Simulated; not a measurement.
# F6PdZn, PBE: a self-consistent calculation at fixed positions

Program: an electronic-structure code (development build), plane waves with its own PAW datasets. The cell is a slab in vacuum. It was generated, and needn't be a real material.

## Input

Lengths are in Å, energies in eV and positions fractional. Keys for the starting density, mixing and convergence are left out.

```yaml
crystal:
  lattice:
    - [5.505064, 0.0, 0.0]
    - [-2.280725, 4.188979, 0.0]
    - [0.0, 0.0, 15.793421]
  atoms:
    - { symbol: F, position: [0.570011, 0.499446, 0.203122] }
    - { symbol: F, position: [0.654256, 0.027229, 0.105115] }
    - { symbol: F, position: [0.786149, 0.674983, 0.014506] }
    - { symbol: F, position: [0.068388, 0.928683, 0.148471] }
    - { symbol: F, position: [0.950896, 0.393976, 0.247672] }
    - { symbol: F, position: [0.132744, 0.456164, 0.067078] }
    - { symbol: Pd, position: [0.954774, 0.058906, 0.044637] }
    - { symbol: Zn, position: [0.327007, 0.728534, 0.169344] }
kpoints:
  mp_grid: { grid: [4, 4, 1], shift: [0.0, 0.5, 0.0] }
magnetization:
  spin_polarized: false
scf:
  occupations: { method: fermi_dirac }
  lower_state_search: "off"
hamiltonian:
  pseudopotentials: { kind: paw }
  xc: pbe
basis:
  ecutwfc: 420
```

## Result

- Free energy: -15131.8184 eV per cell, -1891.4773 eV per atom (its zero depends on the PAW datasets)
- Energy extrapolated to zero smearing: -15131.6311 eV per cell
- Valence electrons: 72
- k-points at the start of the run: 8
- Spin: not polarised

Electrons near each atom are the smooth valence density's integral over a sphere (radii in Å: F 0.96, Pd 1.40, Zn 1.40). The spheres may overlap, only waves up to 11 Å⁻¹ are summed, and the values aren't ionic charges.

| Atom | Electrons |
|---|---|
| F 1 | 6.50 |
| F 2 | 6.73 |
| F 3 | 6.84 |
| F 4 | 6.64 |
| F 5 | 6.45 |
| F 6 | 6.88 |
| Pd 7 | 18.86 |
| Zn 8 | 11.09 |

Long-wave Fourier components of the smooth valence density, as its integral over the cell times exp(-iG·r), in electrons:

| h k l | d, Å | Re | Im |
|---|---|---|---|
| 0 0 1 | 15.793 | 47.5 | -42.2 |
| 0 0 2 | 7.897 | 6.47 | -41.5 |
| 0 0 3 | 5.264 | -5.95 | -16.2 |
| 1 0 0 | 4.835 | 17.7 | 4.23 |
| 1 0 1 | 4.623 | 13.2 | 0.23 |
| 1 0 -1 | 4.623 | 17.5 | 9.69 |
| 1 -1 0 | 4.362 | 4.85 | 14.8 |
| 1 -1 1 | 4.205 | 17.1 | 16.0 |
| 1 -1 -1 | 4.205 | 1.92 | 7.52 |
| 0 1 0 | 4.189 | 3.23 | 6.07 |
| 1 0 2 | 4.123 | 10.4 | 2.86 |
| 1 0 -2 | 4.123 | 17.2 | 14.1 |
| 0 1 1 | 4.049 | 13.7 | 7.39 |
| 0 1 -1 | 4.049 | 5.31 | 1.59 |

This state isn't known to be the ground state.
